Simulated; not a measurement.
# RbCd4As3, PBE with spin-orbit coupling: a self-consistent calculation at fixed positions

Program: an electronic-structure code (development build), plane waves with its own PAW datasets. The cell matches entry 4326073 of the Crystallography Open Database, at 0.986 times its volume per atom.

## Input

Lengths are in Å, energies in eV and positions fractional. Keys for the starting density, mixing and convergence are left out.

```yaml
crystal:
  lattice:
    - [4.453446, 0.0, 0.0]
    - [-2.226723, 3.856801, 0.0]
    - [-2.226723, 1.2856, 12.255466]
  atoms:
    - { symbol: Rb, position: [0.5, 0.5, 0.5] }
    - { symbol: Cd, position: [0.08647, 0.91353, 0.25941] }
    - { symbol: Cd, position: [0.91353, 0.08647, 0.74059] }
    - { symbol: Cd, position: [0.30242, 0.69758, 0.90726] }
    - { symbol: Cd, position: [0.69758, 0.30242, 0.09274] }
    - { symbol: As, position: [0.231, 0.769, 0.693] }
    - { symbol: As, position: [0.769, 0.231, 0.307] }
    - { symbol: As, position: [0.0, 0.0, 0.0] }
kpoints:
  mp_grid: { grid: [5, 5, 2], shift: [0.0, 0.0, 0.5] }
magnetization:
  noncollinear: true
  spin_orbit: true
scf:
  occupations: { method: fermi_dirac }
hamiltonian:
  pseudopotentials: { kind: paw_fr }
  xc: pbe
basis:
  ecutwfc: 420
```

## Result

- Free energy: -50867.0274 eV per cell, -6358.3784 eV per atom (its zero depends on the PAW datasets)
- Energy extrapolated to zero smearing: -50867.0166 eV per cell
- Valence electrons: 134
- k-points at the start of the run: 15
- Spin: spinor wavefunctions, with every site's spin moment under 0.01 μB

Electrons near each atom are the smooth valence density's integral over a sphere (radii in Å: Rb 1.40, Cd 1.40, As 1.40). The spheres may overlap, only waves up to 11 Å⁻¹ are summed, and the values aren't ionic charges.

| Atom | Electrons |
|---|---|
| Rb 1 | 7.46 |
| Cd 2 | 18.79 |
| Cd 3 | 18.79 |
| Cd 4 | 18.72 |
| Cd 5 | 18.72 |
| As 6 | 14.14 |
| As 7 | 14.14 |
| As 8 | 14.05 |

Long-wave Fourier components of the smooth valence density, as its integral over the cell times exp(-iG·r), in electrons:

| h k l | d, Å | Re | Im |
|---|---|---|---|
| 0 0 1 | 12.255 | 26.0 | 0.00 |
| 0 0 2 | 6.128 | -21.3 | 0.00 |
| 0 0 3 | 4.085 | 27.4 | 0.00 |
| 0 1 0 | 3.836 | 25.4 | 0.00 |
| 1 0 0 | 3.836 | 25.4 | 0.00 |
| 1 -1 -1 | 3.836 | 25.4 | 0.00 |
| 0 1 1 | 3.775 | -15.5 | 0.00 |
| 1 0 -1 | 3.775 | -15.5 | 0.00 |
| 1 -1 0 | 3.775 | -15.5 | 0.00 |
| 0 1 -1 | 3.556 | 26.7 | 0.00 |
| 1 0 1 | 3.556 | 26.7 | 0.00 |
| 1 -1 -2 | 3.556 | 26.7 | 0.00 |
| 0 1 2 | 3.416 | -37.1 | 0.00 |
| 1 -1 1 | 3.416 | -37.1 | 0.00 |

This state isn't known to be the ground state.
